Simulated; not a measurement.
# Rb2Pa2F12, a composed functional: a self-consistent calculation at fixed positions

Program: an electronic-structure code (development build), plane waves with its own PAW datasets. The cell is strained, with displaced atoms. It was generated, and needn't be a real material.

## Input

Lengths are in Å, energies in eV and positions fractional. Keys for the starting density, mixing and convergence are left out.

```yaml
crystal:
  lattice:
    - [3.939153, 5.978819, -0.077288]
    - [3.965149, -5.996218, 0.004988]
    - [0.052649, 0.0401, -5.746769]
  atoms:
    - { symbol: Rb, position: [0.254593, 0.760816, 0.556897] }
    - { symbol: Rb, position: [0.759996, 0.270067, 0.437853] }
    - { symbol: Pa, position: [0.495673, 0.004129, 0.01488] }
    - { symbol: Pa, position: [0.99641, 0.525488, 0.996781] }
    - { symbol: F, position: [0.422427, 0.575164, 0.852869] }
    - { symbol: F, position: [0.100606, 0.940093, 0.839095] }
    - { symbol: F, position: [0.569726, 0.440384, 0.141411] }
    - { symbol: F, position: [0.942941, 0.092889, 0.142984] }
    - { symbol: F, position: [0.680829, 0.913913, 0.750074] }
    - { symbol: F, position: [0.819422, 0.595232, 0.749549] }
    - { symbol: F, position: [0.943852, 0.700975, 0.226399] }
    - { symbol: F, position: [0.562192, 0.829779, 0.245154] }
    - { symbol: F, position: [0.292404, 0.051674, 0.266596] }
    - { symbol: F, position: [0.189601, 0.455599, 0.237688] }
    - { symbol: F, position: [0.075333, 0.310431, 0.753797] }
    - { symbol: F, position: [0.423643, 0.186143, 0.740655] }
kpoints:
  mp_grid: { grid: [3, 3, 3], shift: [0.0, 0.0, 0.0] }
magnetization:
  spin_polarized: false
scf:
  occupations: { method: methfessel_paxton, width: 0.0594 }
  lower_state_search: "off"
hamiltonian:
  pseudopotentials: { kind: paw }
  xc: { exchange: r2scan, correlation: pbe }
basis:
  ecutwfc: 500
```

## Result

- Free energy: -43591.9271 eV per cell, -2724.4954 eV per atom (its zero depends on the PAW datasets)
- Energy extrapolated to zero smearing: -43591.9271 eV per cell
- Valence electrons: 128
- k-points at the start of the run: 14
- Spin: not polarised

Electrons near each atom are the smooth valence density's integral over a sphere (radii in Å: Rb 1.40, Pa 1.40, F 0.96). The spheres may overlap, only waves up to 11 Å⁻¹ are summed, and the values aren't ionic charges.

| Atom | Electrons |
|---|---|
| Rb 1 | 7.56 |
| Rb 2 | 7.52 |
| Pa 3 | 9.64 |
| Pa 4 | 9.78 |
| F 5 | 6.60 |
| F 6 | 6.63 |
| F 7 | 6.61 |
| F 8 | 6.61 |
| F 9 | 6.66 |
| F 10 | 6.71 |
| F 11 | 6.79 |
| F 12 | 6.75 |
| F 13 | 6.70 |
| F 14 | 6.69 |
| F 15 | 6.64 |
| F 16 | 6.67 |

Long-wave Fourier components of the smooth valence density, as the integral over the cell of the density times exp(-iG·r), in electrons:

| h k l | d, Å | Re | Im |
|---|---|---|---|
| 0 1 0 | 6.610 | 0.75 | 3.71 |
| 1 0 0 | 6.582 | 0.80 | -3.92 |
| 1 -1 0 | 5.987 | -13.8 | -2.39 |
| 0 0 1 | 5.746 | 22.0 | 0.00 |
| 1 0 1 | 4.379 | 1.63 | -0.33 |
| 0 1 1 | 4.353 | -2.60 | 1.37 |
| 0 1 -1 | 4.320 | -1.02 | 1.69 |
| 1 0 -1 | 4.280 | 0.02 | 0.42 |
| 1 -1 1 | 4.175 | 6.41 | 3.96 |
| 1 -1 -1 | 4.117 | 5.02 | -3.13 |
| 1 1 0 | 3.952 | -13.4 | -2.97 |
| 1 -2 0 | 3.569 | -1.89 | 0.48 |
| 2 -1 0 | 3.556 | -1.18 | -1.64 |
| 0 2 0 | 3.305 | 14.0 | -1.63 |

This state isn't known to be the ground state.
